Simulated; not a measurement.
# Bi4Ce2Au2, a composed functional: a self-consistent calculation at fixed positions

Program: an electronic-structure code (development build), plane waves with its own PAW datasets. The cell is strained, with displaced atoms. It was generated, and needn't be a real material.

## Input

Lengths are in Å, energies in eV and positions fractional. Keys for the starting density, mixing and convergence are left out.

```yaml
crystal:
  lattice:
    - [4.677308, 0.069683, 0.022616]
    - [0.069683, 4.678808, -0.014117]
    - [0.048561, -0.030313, 9.600853]
  atoms:
    - { symbol: Bi, position: [0.265816, 0.226207, 0.814486] }
    - { symbol: Bi, position: [0.743405, 0.787637, 0.182144] }
    - { symbol: Ce, position: [0.737887, 0.758405, 0.765851] }
    - { symbol: Ce, position: [0.245297, 0.250405, 0.230618] }
    - { symbol: Bi, position: [0.758103, 0.229182, 0.500629] }
    - { symbol: Bi, position: [0.267482, 0.742556, 0.492185] }
    - { symbol: Au, position: [0.721894, 0.228982, 0.9984] }
    - { symbol: Au, position: [0.279776, 0.737693, 0.000851] }
kpoints:
  mp_grid: { grid: [4, 4, 2], shift: [0.0, 0.0, 0.5] }
magnetization:
  spin_polarized: false
scf:
  occupations: { method: fermi_dirac }
  lower_state_search: standard
hamiltonian:
  pseudopotentials: { kind: paw }
  xc: { exchange: r2scan, correlation: pbe }
basis:
  ecutwfc: 500
```

## Result

- Free energy: -89142.5593 eV per cell, -11142.8199 eV per atom (its zero depends on the PAW datasets)
- Energy extrapolated to zero smearing: -89142.3983 eV per cell
- Valence electrons: 122
- k-points at the start of the run: 16
- Spin: not polarised

Electrons near each atom are the smooth valence density's integral over a sphere (radii in Å: Bi 1.40, Ce 1.40, Au 1.40). The spheres may overlap, only waves up to 11 Å⁻¹ are summed, and the values aren't ionic charges.

| Atom | Electrons |
|---|---|
| Bi 1 | 12.97 |
| Bi 2 | 12.98 |
| Ce 3 | 9.30 |
| Ce 4 | 9.30 |
| Bi 5 | 12.88 |
| Bi 6 | 12.88 |
| Au 7 | 17.99 |
| Au 8 | 17.96 |

Long-wave Fourier components of the smooth valence density, as its integral over the cell times exp(-iG·r), in electrons:

| h k l | d, Å | Re | Im |
|---|---|---|---|
| 0 0 1 | 9.600 | 21.8 | -0.40 |
| 0 0 2 | 4.800 | 23.2 | 0.51 |
| 0 1 0 | 4.677 | 6.49 | -0.03 |
| 1 0 0 | 4.676 | -8.18 | 0.10 |
| 1 0 1 | 4.220 | -0.81 | -1.25 |
| 0 1 -1 | 4.215 | -4.15 | 0.35 |
| 0 1 1 | 4.194 | 7.36 | -0.35 |
| 1 0 -1 | 4.187 | -9.85 | 1.30 |
| 1 0 2 | 3.366 | 7.18 | -0.27 |
| 0 1 -2 | 3.361 | -11.1 | 0.98 |
| 1 1 0 | 3.357 | 14.5 | 3.65 |
| 0 1 2 | 3.339 | 8.73 | -0.12 |
| 1 0 -2 | 3.333 | -15.2 | 0.90 |
| 1 -1 0 | 3.259 | -15.0 | 6.74 |

This state isn't known to be the ground state.
